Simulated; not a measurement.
# In2Se3Ag2, PBE: a self-consistent calculation at fixed positions

Program: an electronic-structure code (development build), plane waves with its own PAW datasets. The cell is a crystal's, with a point defect. It was generated, and needn't be a real material.

## Input

Lengths are in Å, energies in eV and positions fractional. Keys for the starting density, mixing and convergence are left out.

```yaml
crystal:
  lattice:
    - [0.010577, 6.419013, 0.121556]
    - [6.16451, 0.010577, -0.219032]
    - [3.301474, 3.096071, -5.962265]
  atoms:
    - { symbol: In, position: [0.485875, 0.490133, 0.009794] }
    - { symbol: In, position: [0.267865, 0.771831, 0.505471] }
    - { symbol: Se, position: [0.403451, 0.352739, 0.739847] }
    - { symbol: Se, position: [0.63167, 0.137956, 0.23041] }
    - { symbol: Se, position: [0.133646, 0.663609, 0.254211] }
    - { symbol: Ag, position: [0.005259, 0.956428, 0.022937] }
    - { symbol: Ag, position: [0.744777, 0.226568, 0.492026] }
kpoints:
  mp_grid: { grid: [3, 4, 3], shift: [0.5, 0.0, 0.5] }
magnetization:
  spin_polarized: false
scf:
  occupations: { method: fermi_dirac }
  lower_state_search: "off"
hamiltonian:
  pseudopotentials: { kind: paw }
  xc: pbe
basis:
  ecutwfc: 420
```

## Result

- Free energy: -42783.8925 eV per cell, -6111.9846 eV per atom (its zero depends on the PAW datasets)
- Energy extrapolated to zero smearing: -42783.8547 eV per cell
- Valence electrons: 112
- k-points at the start of the run: 19
- Spin: not polarised

Electrons near each atom are the smooth valence density's integral over a sphere (radii in Å: In 1.40, Se 1.40, Ag 1.40). The spheres may overlap, only waves up to 11 Å⁻¹ are summed, and the values aren't ionic charges.

| Atom | Electrons |
|---|---|
| In 1 | 11.37 |
| In 2 | 11.40 |
| Se 3 | 14.96 |
| Se 4 | 15.10 |
| Se 5 | 15.12 |
| Ag 6 | 18.06 |
| Ag 7 | 17.92 |

Long-wave Fourier components of the smooth valence density, as its integral over the cell times exp(-iG·r), in electrons:

| h k l | d, Å | Re | Im |
|---|---|---|---|
| 0 0 1 | 5.899 | 0.24 | -17.7 |
| 1 0 0 | 5.731 | -7.58 | -3.76 |
| 0 1 1 | 5.623 | 15.3 | -3.29 |
| 1 0 1 | 5.545 | 15.8 | -18.7 |
| 0 1 0 | 5.302 | 2.57 | -11.9 |
| 1 1 1 | 4.453 | 13.2 | -3.02 |
| 1 -1 0 | 4.428 | -14.3 | -10.1 |
| 1 -1 -1 | 3.683 | 42.7 | -38.8 |
| 1 1 2 | 3.597 | 42.9 | -34.7 |
| 1 1 0 | 3.512 | 49.3 | 40.2 |
| 0 1 2 | 3.427 | 12.4 | 1.76 |
| 1 -1 1 | 3.415 | 41.8 | 27.4 |
| 1 0 -1 | 3.413 | -1.36 | 6.09 |
| 1 0 2 | 3.296 | 12.4 | 11.7 |

This state isn't known to be the ground state.
